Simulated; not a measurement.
# Sn2Pd3Sc2, PBE: a self-consistent calculation at fixed positions

Program: an electronic-structure code (development build), plane waves with its own PAW datasets. The cell is a crystal's, with a point defect. It was generated, and needn't be a real material.

## Input

Lengths are in Å, energies in eV and positions fractional. Keys for the starting density, mixing and convergence are left out.

```yaml
crystal:
  lattice:
    - [-3.303877, 6.606602, 3.340783]
    - [3.265683, 0.014756, 3.273077]
    - [3.28824, 3.299383, -0.007801]
  atoms:
    - { symbol: Sn, position: [0.253479, 0.753914, 0.495896] }
    - { symbol: Sn, position: [0.74089, 0.258825, 0.505446] }
    - { symbol: Pd, position: [0.129748, 0.388078, 0.237827] }
    - { symbol: Pd, position: [0.624451, 0.870244, 0.242814] }
    - { symbol: Pd, position: [0.874198, 0.620025, 0.751486] }
    - { symbol: Sc, position: [0.998678, 0.009937, 0.996108] }
    - { symbol: Sc, position: [0.497828, 0.504271, 0.001089] }
kpoints:
  mp_grid: { grid: [3, 5, 5], shift: [0.0, 0.5, 0.0] }
magnetization:
  spin_polarized: false
scf:
  occupations: { method: fermi_dirac, width: 0.0117 }
hamiltonian:
  pseudopotentials: { kind: paw }
  xc: pbe
basis:
  ecutwfc: 420
```

## Result

- Free energy: -37244.3786 eV per cell, -5320.6255 eV per atom (its zero depends on the PAW datasets)
- Energy extrapolated to zero smearing: -37244.3774 eV per cell
- Valence electrons: 104
- k-points at the start of the run: 38
- Spin: not polarised

Electrons near each atom are the smooth valence density's integral over a sphere (radii in Å: Sn 1.40, Pd 1.40, Sc 1.40). The spheres may overlap, only waves up to 11 Å⁻¹ are summed, and the values aren't ionic charges.

| Atom | Electrons |
|---|---|
| Sn 1 | 12.28 |
| Sn 2 | 12.32 |
| Pd 3 | 17.33 |
| Pd 4 | 17.37 |
| Pd 5 | 17.32 |
| Sc 6 | 9.51 |
| Sc 7 | 9.44 |

Long-wave Fourier components of the smooth valence density, as its integral over the cell times exp(-iG·r), in electrons:

| h k l | d, Å | Re | Im |
|---|---|---|---|
| 1 0 0 | 7.654 | 10.4 | 11.4 |
| 1 0 1 | 3.973 | -9.63 | 10.1 |
| 0 1 1 | 3.956 | -7.93 | -9.29 |
| 0 1 0 | 3.949 | -11.5 | 10.4 |
| 2 0 0 | 3.827 | -5.32 | -14.0 |
| 0 0 1 | 3.809 | -2.70 | -13.4 |
| 1 1 1 | 3.797 | -4.72 | 13.7 |
| 1 -1 0 | 3.775 | -5.15 | 13.3 |
| 2 0 1 | 3.298 | -6.43 | 0.10 |
| 1 1 0 | 3.294 | -6.31 | -0.33 |
| 1 -1 -1 | 3.286 | -6.48 | 3.14 |
| 1 0 -1 | 3.034 | 10.1 | -8.97 |
| 2 1 1 | 3.030 | 10.4 | -9.33 |
| 2 -1 0 | 3.010 | 9.27 | -7.76 |

This state isn't known to be the ground state.
